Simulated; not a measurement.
# Al4C3, r2SCAN: a self-consistent calculation at fixed positions

Program: an electronic-structure code (development build), plane waves with its own PAW datasets. The cell is strained, with displaced atoms. It was generated, and needn't be a real material.

## Input

Lengths are in Å, energies in eV and positions fractional. Keys for the starting density, mixing and convergence are left out.

```yaml
crystal:
  lattice:
    - [3.291733, -0.018502, -0.03389]
    - [-1.661889, 2.895731, -0.032601]
    - [-1.735975, 0.828312, 8.449866]
  atoms:
    - { symbol: Al, position: [0.150934, 0.906787, 0.382265], spin: 0.1429 }
    - { symbol: Al, position: [0.812463, 0.097157, 0.601551], spin: 0.1429 }
    - { symbol: C, position: [0.257843, 0.778806, 0.65541], spin: 0.1429 }
    - { symbol: C, position: [0.777913, 0.245629, 0.35513], spin: 0.1429 }
    - { symbol: Al, position: [0.339374, 0.687807, 0.885366], spin: 0.1429 }
    - { symbol: Al, position: [0.709012, 0.317081, 0.110595], spin: 0.1429 }
    - { symbol: C, position: [0.939678, 0.969709, 0.995896], spin: 0.1429 }
kpoints:
  mp_grid: { grid: [6, 6, 2], shift: [0.5, 0.0, 0.0] }
magnetization:
  spin_polarized: true
scf:
  occupations: { method: fermi_dirac, width: 0.0305 }
hamiltonian:
  pseudopotentials: { kind: paw }
  xc: r2scan
basis:
  ecutwfc: 500
total_charge: 1.0
```

## Result

- Free energy: -2924.1220 eV per cell, -417.7317 eV per atom (its zero depends on the PAW datasets)
- Energy extrapolated to zero smearing: -2924.1185 eV per cell
- Valence electrons: 23
- k-points at the start of the run: 36
- Spin: collinear, with every site's spin moment under 0.01 μB

Electrons near each atom are the smooth valence density's integral over a sphere (radii in Å: Al 1.40, C 1.06). The spheres may overlap, only waves up to 11 Å⁻¹ are summed, and the values aren't ionic charges.

| Atom | Electrons |
|---|---|
| Al 1 | 3.02 |
| Al 2 | 3.11 |
| C 3 | 4.01 |
| C 4 | 4.06 |
| Al 5 | 2.76 |
| Al 6 | 2.45 |
| C 7 | 3.93 |

Long-wave Fourier components of the smooth valence density, as its integral over the cell times exp(-iG·r), in electrons:

| h k l | d, Å | Re | Im |
|---|---|---|---|
| 0 0 1 | 8.444 | -0.77 | 0.10 |
| 0 0 2 | 4.222 | 2.07 | 0.40 |
| 0 1 0 | 2.878 | 3.29 | 0.44 |
| 1 -1 -1 | 2.855 | 5.10 | 0.46 |
| 1 0 0 | 2.816 | 2.41 | 1.02 |
| 0 0 3 | 2.815 | 6.92 | -0.28 |
| 1 -1 0 | 2.801 | -2.92 | 0.71 |
| 1 0 -1 | 2.796 | -2.17 | 1.31 |
| 0 1 1 | 2.792 | -2.59 | 1.00 |
| 0 1 -1 | 2.660 | 5.03 | 0.27 |
| 1 -1 -2 | 2.618 | 3.93 | 0.31 |
| 1 0 1 | 2.562 | 4.79 | 0.28 |
| 1 0 -2 | 2.518 | 5.05 | 0.52 |
| 1 -1 1 | 2.498 | 4.32 | 0.24 |

This state isn't known to be the ground state.
